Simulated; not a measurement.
# Fe2O4Ag2, PBE: a self-consistent calculation at fixed positions

Program: an electronic-structure code (development build), plane waves with its own PAW datasets. The cell is strained, with displaced atoms. It was generated, and needn't be a real material.

## Input

Lengths are in Å, energies in eV and positions fractional. Keys for the starting density, mixing and convergence are left out.

```yaml
crystal:
  lattice:
    - [1.520813, 2.495076, -0.011735]
    - [-1.546383, 2.509839, -0.04301]
    - [0.127559, -0.128915, 12.177317]
  atoms:
    - { symbol: Fe, position: [0.971857, 0.021968, 0.003006] }
    - { symbol: Fe, position: [0.010776, 0.998149, 0.505292] }
    - { symbol: O, position: [0.310975, 0.30669, 0.072255] }
    - { symbol: O, position: [0.71955, 0.652576, 0.585963] }
    - { symbol: O, position: [0.350243, 0.317147, 0.404553] }
    - { symbol: O, position: [0.628949, 0.700916, 0.915559] }
    - { symbol: Ag, position: [0.330542, 0.321962, 0.247888] }
    - { symbol: Ag, position: [0.667237, 0.710578, 0.748086] }
kpoints:
  mp_grid: { grid: [7, 7, 2], shift: [0.5, 0.0, 0.5] }
magnetization:
  spin_polarized: false
scf:
  occupations: { method: fermi_dirac, width: 0.0146 }
hamiltonian:
  pseudopotentials: { kind: paw }
  xc: pbe
basis:
  ecutwfc: 420
```

## Result

- Free energy: -26406.7482 eV per cell, -3300.8435 eV per atom (its zero depends on the PAW datasets)
- Energy extrapolated to zero smearing: -26406.7423 eV per cell
- Valence electrons: 94
- k-points at the start of the run: 49
- Spin: not polarised

Electrons near each atom are the smooth valence density's integral over a sphere (radii in Å: Fe 1.40, O 0.95, Ag 1.40). The spheres may overlap, only waves up to 11 Å⁻¹ are summed, and the values aren't ionic charges.

| Atom | Electrons |
|---|---|
| Fe 1 | 16.72 |
| Fe 2 | 16.08 |
| O 3 | 5.73 |
| O 4 | 5.70 |
| O 5 | 5.64 |
| O 6 | 5.65 |
| Ag 7 | 18.30 |
| Ag 8 | 18.28 |

Long-wave Fourier components of the smooth valence density, as its integral over the cell times exp(-iG·r), in electrons:

| h k l | d, Å | Re | Im |
|---|---|---|---|
| 0 0 1 | 12.173 | 0.48 | 0.33 |
| 0 0 2 | 6.087 | 5.81 | -1.56 |
| 0 0 3 | 4.058 | 2.34 | 0.79 |
| 0 0 4 | 3.043 | 39.0 | -2.26 |
| 0 1 0 | 2.626 | 6.57 | -0.84 |
| 1 0 0 | 2.604 | 2.31 | 0.94 |
| 0 1 -1 | 2.582 | 28.9 | -3.71 |
| 0 1 1 | 2.552 | -26.9 | 0.30 |
| 1 0 1 | 2.549 | -27.1 | 0.95 |
| 1 0 -1 | 2.543 | 24.6 | 0.53 |
| 1 1 0 | 2.502 | -2.98 | 0.94 |
| 1 1 -1 | 2.461 | -22.4 | 1.60 |
| 1 1 1 | 2.441 | 21.7 | -1.14 |
| 0 1 -2 | 2.437 | 24.1 | -1.86 |

This state isn't known to be the ground state.
